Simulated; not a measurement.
# Cu2Ce2Se2O2, r2SCAN: a self-consistent calculation at fixed positions

Program: an electronic-structure code (development build), plane waves with its own PAW datasets. The cell is a known structure type with other elements put in, at an estimated volume. It was generated, and needn't be a real material.

## Input

Lengths are in Å, energies in eV and positions fractional. Keys for the starting density, mixing and convergence are left out.

```yaml
crystal:
  lattice:
    - [3.998333, 0.0, 0.0]
    - [0.0, 3.998333, 0.0]
    - [0.0, 0.0, 8.648709]
  atoms:
    - { symbol: Cu, position: [0.25, 0.75, 0.5], spin: 1.0 }
    - { symbol: Cu, position: [0.75, 0.25, 0.5], spin: 1.0 }
    - { symbol: Ce, position: [0.25, 0.25, 0.1398], spin: 1.0 }
    - { symbol: Ce, position: [0.75, 0.75, 0.8602], spin: 1.0 }
    - { symbol: Se, position: [0.25, 0.25, 0.6698] }
    - { symbol: Se, position: [0.75, 0.75, 0.3302] }
    - { symbol: O, position: [0.25, 0.75, 0.0] }
    - { symbol: O, position: [0.75, 0.25, 0.0] }
kpoints:
  mp_grid: { grid: [5, 5, 2], shift: [0.5, 0.5, 0.0] }
magnetization:
  spin_polarized: true
scf:
  occupations: { method: fermi_dirac }
hamiltonian:
  pseudopotentials: { kind: paw }
  xc: r2scan
basis:
  ecutwfc: 500
```

## Result

- Free energy: -38547.4196 eV per cell, -4818.4274 eV per atom (its zero depends on the PAW datasets)
- Energy extrapolated to zero smearing: -38547.3973 eV per cell
- Valence electrons: 106
- k-points at the start of the run: 26 (the crystal's symmetry wasn't imposed)
- Spin: collinear
- Total spin moment of the cell: about 2.0 μB

Electrons near each atom are the smooth valence density's integral over a sphere (radii in Å: Cu 1.40, Ce 1.40, Se 1.40, O 0.95). The spheres may overlap, only waves up to 11 Å⁻¹ are summed, and the values aren't ionic charges. The spin moments are the program's own, from other spheres that don't overlap.

| Atom | Electrons | Spin moment, μB |
|---|---|---|
| Cu 1 | 18.57 | 0.00 |
| Cu 2 | 18.57 | 0.00 |
| Ce 3 | 9.43 | 0.92 |
| Ce 4 | 9.43 | 0.92 |
| Se 5 | 15.25 | 0.00 |
| Se 6 | 15.25 | 0.00 |
| O 7 | 5.77 | -0.02 |
| O 8 | 5.77 | -0.02 |

Long-wave Fourier components of the smooth valence density, as its integral over the cell times exp(-iG·r), in electrons:

| h k l | d, Å | Re | Im |
|---|---|---|---|
| 0 0 1 | 8.649 | -26.2 | 0.00 |
| 0 0 2 | 4.324 | 27.1 | 0.00 |
| 0 1 1 | 3.629 | 12.1 | 0.00 |
| 0 1 -1 | 3.629 | -12.1 | 0.00 |
| 1 0 1 | 3.629 | 12.0 | 0.00 |
| 1 0 -1 | 3.629 | -12.0 | 0.00 |
| 0 1 2 | 2.936 | -27.0 | 0.01 |
| 0 1 -2 | 2.936 | 27.0 | -0.01 |
| 1 0 2 | 2.936 | -27.0 | 0.00 |
| 1 0 -2 | 2.936 | 27.0 | 0.00 |
| 0 0 3 | 2.883 | -6.15 | 0.00 |
| 1 1 0 | 2.827 | 7.89 | 0.01 |
| 1 -1 0 | 2.827 | -7.89 | 0.01 |
| 1 1 1 | 2.687 | -14.3 | 0.01 |

This state isn't known to be the ground state. An open f shell has many self-consistent states, and a run often ends in a higher one.
